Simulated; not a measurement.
# ThCl6Cs2, PBE: a self-consistent calculation at fixed positions

Program: an electronic-structure code (development build), plane waves with its own PAW datasets. The cell is disordered. It was generated, and needn't be a real material.

## Input

Lengths are in Å, energies in eV and positions fractional. Keys for the starting density, mixing and convergence are left out.

```yaml
crystal:
  lattice:
    - [7.875878, -0.823942, -0.798161]
    - [1.318467, 6.9245, -0.228029]
    - [0.637612, 0.349905, 5.880312]
  atoms:
    - { symbol: Th, position: [0.795147, 0.256618, 0.934793] }
    - { symbol: Cl, position: [0.124391, 0.388565, 0.658061] }
    - { symbol: Cl, position: [0.633314, 0.657651, 0.132825] }
    - { symbol: Cl, position: [0.230911, 0.76693, 0.912036] }
    - { symbol: Cl, position: [0.199894, 0.130328, 0.970903] }
    - { symbol: Cl, position: [0.392308, 0.597675, 0.415395] }
    - { symbol: Cl, position: [0.632466, 0.657519, 0.693634] }
    - { symbol: Cs, position: [0.981688, 0.827163, 0.402724] }
    - { symbol: Cs, position: [0.461843, 0.0968, 0.447402] }
kpoints:
  mp_grid: { grid: [3, 3, 3], shift: [0.5, 0.0, 0.5] }
magnetization:
  spin_polarized: false
scf:
  occupations: { method: fermi_dirac }
  lower_state_search: "off"
hamiltonian:
  pseudopotentials: { kind: paw }
  xc: pbe
basis:
  ecutwfc: 420
```

## Result

- Free energy: -31056.1110 eV per cell, -3450.6790 eV per atom (its zero depends on the PAW datasets)
- Energy extrapolated to zero smearing: -31055.8850 eV per cell
- Valence electrons: 72
- k-points at the start of the run: 14
- Spin: not polarised

Electrons near each atom are the smooth valence density's integral over a sphere (radii in Å: Th 1.40, Cl 1.28, Cs 1.40). The spheres may overlap, only waves up to 11 Å⁻¹ are summed, and the values aren't ionic charges.

| Atom | Electrons |
|---|---|
| Th 1 | 8.35 |
| Cl 2 | 6.12 |
| Cl 3 | 6.11 |
| Cl 4 | 6.10 |
| Cl 5 | 6.13 |
| Cl 6 | 6.11 |
| Cl 7 | 6.12 |
| Cs 8 | 6.68 |
| Cs 9 | 6.68 |

Long-wave Fourier components of the smooth valence density, as its integral over the cell times exp(-iG·r), in electrons:

| h k l | d, Å | Re | Im |
|---|---|---|---|
| 1 0 0 | 7.929 | -3.32 | -3.33 |
| 0 1 0 | 7.019 | -3.32 | 4.92 |
| 0 0 1 | 5.919 | 0.50 | 4.82 |
| 1 1 0 | 5.497 | 4.12 | -9.94 |
| 1 -1 0 | 5.043 | 3.78 | 1.67 |
| 1 0 -1 | 4.750 | 3.25 | -1.25 |
| 1 0 1 | 4.736 | 6.63 | 7.99 |
| 0 1 1 | 4.631 | 8.34 | -9.58 |
| 0 1 -1 | 4.425 | -3.11 | -1.73 |
| 1 1 1 | 4.098 | 13.4 | -15.2 |
| 2 0 0 | 3.965 | -4.96 | -7.18 |
| 1 1 -1 | 3.961 | 2.40 | -11.0 |
| 1 -1 -1 | 3.907 | 1.23 | 3.02 |
| 1 -1 1 | 3.774 | -7.73 | -5.99 |

This state isn't known to be the ground state.
